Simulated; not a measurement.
# Cs2Na4, r2SCAN: a self-consistent calculation at fixed positions

Program: an electronic-structure code (development build), plane waves with its own PAW datasets. The cell is a known structure type with other elements put in, at an estimated volume. It was generated, and needn't be a real material.

## Input

Lengths are in Å, energies in eV and positions fractional. Keys for the starting density, mixing and convergence are left out.

```yaml
crystal:
  lattice:
    - [7.014879, 0.0, 0.0]
    - [0.0, 4.301181, 0.0]
    - [0.0, 0.0, 6.134275]
  atoms:
    - { symbol: Cs, position: [0.25, 0.25, 0.1535] }
    - { symbol: Cs, position: [0.75, 0.75, 0.8465] }
    - { symbol: Na, position: [0.058, 0.25, 0.632] }
    - { symbol: Na, position: [0.442, 0.25, 0.632] }
    - { symbol: Na, position: [0.558, 0.75, 0.368] }
    - { symbol: Na, position: [0.942, 0.75, 0.368] }
kpoints:
  mp_grid: { grid: [3, 4, 3], shift: [0.5, 0.5, 0.5] }
magnetization:
  spin_polarized: false
scf:
  occupations: { method: fermi_dirac }
  lower_state_search: "off"
hamiltonian:
  pseudopotentials: { kind: paw }
  xc: r2scan
basis:
  ecutwfc: 500
```

## Result

- Free energy: -17321.2381 eV per cell, -2886.8730 eV per atom (its zero depends on the PAW datasets)
- Energy extrapolated to zero smearing: -17321.1668 eV per cell
- Valence electrons: 54
- k-points at the start of the run: 8
- Spin: not polarised

Electrons near each atom are the smooth valence density's integral over a sphere (radii in Å: Cs 1.40, Na 1.40). The spheres may overlap, only waves up to 11 Å⁻¹ are summed, and the values aren't ionic charges.

| Atom | Electrons |
|---|---|
| Cs 1 | 6.73 |
| Cs 2 | 6.73 |
| Na 3 | 8.40 |
| Na 4 | 8.40 |
| Na 5 | 8.40 |
| Na 6 | 8.40 |

Long-wave Fourier components of the smooth valence density, as its integral over the cell times exp(-iG·r), in electrons:

| h k l | d, Å | Re | Im |
|---|---|---|---|
| 0 0 1 | 6.134 | -14.7 | 0.00 |
| 1 0 1 | 4.618 | -0.50 | 0.00 |
| 1 0 -1 | 4.618 | 0.50 | 0.00 |
| 1 1 0 | 3.667 | -18.1 | 0.00 |
| 1 -1 0 | 3.667 | 18.1 | 0.00 |
| 0 1 1 | 3.522 | 14.1 | 0.00 |
| 0 1 -1 | 3.522 | -14.1 | 0.00 |
| 2 0 0 | 3.507 | 13.0 | 0.00 |
| 1 1 1 | 3.147 | 2.65 | 0.00 |
| 1 1 -1 | 3.147 | 2.65 | 0.00 |
| 1 -1 1 | 3.147 | -2.65 | 0.00 |
| 1 -1 -1 | 3.147 | -2.65 | 0.00 |
| 0 0 2 | 3.067 | -4.47 | 0.00 |
| 2 0 1 | 3.045 | -16.8 | 0.00 |

This state isn't known to be the ground state.
